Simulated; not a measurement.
# Cr6Pt2, PBE with spin-orbit coupling: a self-consistent calculation at fixed positions

Program: an electronic-structure code (development build), plane waves with its own PAW datasets. The cell matches entry 1524445 of the Crystallography Open Database, at 1.035 times its volume per atom.

## Input

Lengths are in Å, energies in eV and positions fractional. Keys for the starting density, mixing and convergence are left out.

```yaml
crystal:
  lattice:
    - [4.760359, 0.0, 0.0]
    - [0.0, 4.760359, 0.0]
    - [0.0, 0.0, 4.760359]
  atoms:
    - { symbol: Cr, position: [0.25, 0.0, 0.5] }
    - { symbol: Cr, position: [0.5, 0.75, 0.0] }
    - { symbol: Cr, position: [0.75, 0.0, 0.5] }
    - { symbol: Cr, position: [0.5, 0.25, 0.0] }
    - { symbol: Cr, position: [0.0, 0.5, 0.75] }
    - { symbol: Cr, position: [0.0, 0.5, 0.25] }
    - { symbol: Pt, position: [0.0, 0.0, 0.0] }
    - { symbol: Pt, position: [0.5, 0.5, 0.5] }
kpoints:
  mp_grid: { grid: [4, 4, 4], shift: [0.0, 0.0, 0.0] }
magnetization:
  noncollinear: true
  spin_orbit: true
scf:
  occupations: { method: fermi_dirac }
hamiltonian:
  pseudopotentials: { kind: paw_fr }
  xc: pbe
basis:
  ecutwfc: 420
```

## Result

- Free energy: -45382.4863 eV per cell, -5672.8108 eV per atom (its zero depends on the PAW datasets)
- Energy extrapolated to zero smearing: -45382.2558 eV per cell
- Valence electrons: 120
- k-points at the start of the run: 10
- Spin: spinor wavefunctions, with every site's spin moment under 0.01 μB

Electrons near each atom are the smooth valence density's integral over a sphere (radii in Å: Cr 1.40, Pt 1.40). The spheres may overlap, only waves up to 11 Å⁻¹ are summed, and the values aren't ionic charges.

| Atom | Electrons |
|---|---|
| Cr 1 | 13.63 |
| Cr 2 | 13.63 |
| Cr 3 | 13.63 |
| Cr 4 | 13.63 |
| Cr 5 | 13.63 |
| Cr 6 | 13.63 |
| Pt 7 | 17.26 |
| Pt 8 | 17.26 |

Long-wave Fourier components of the smooth valence density, as its integral over the cell times exp(-iG·r), in electrons:

| h k l | d, Å | Re | Im |
|---|---|---|---|
| 0 1 1 | 3.366 | 3.65 | 0.00 |
| 0 1 -1 | 3.366 | 3.65 | 0.00 |
| 1 0 1 | 3.366 | 3.65 | 0.00 |
| 1 0 -1 | 3.366 | 3.65 | 0.00 |
| 1 1 0 | 3.366 | 3.65 | 0.00 |
| 1 -1 0 | 3.366 | 3.65 | 0.00 |
| 0 0 2 | 2.380 | 32.3 | 0.00 |
| 0 2 0 | 2.380 | 32.3 | 0.00 |
| 2 0 0 | 2.380 | 32.3 | 0.00 |
| 0 1 2 | 2.129 | 27.9 | 0.00 |
| 0 1 -2 | 2.129 | 27.9 | 0.00 |
| 0 2 1 | 2.129 | -27.9 | 0.00 |
| 0 2 -1 | 2.129 | -27.9 | 0.00 |
| 1 0 2 | 2.129 | -27.9 | 0.00 |

This state isn't known to be the ground state.
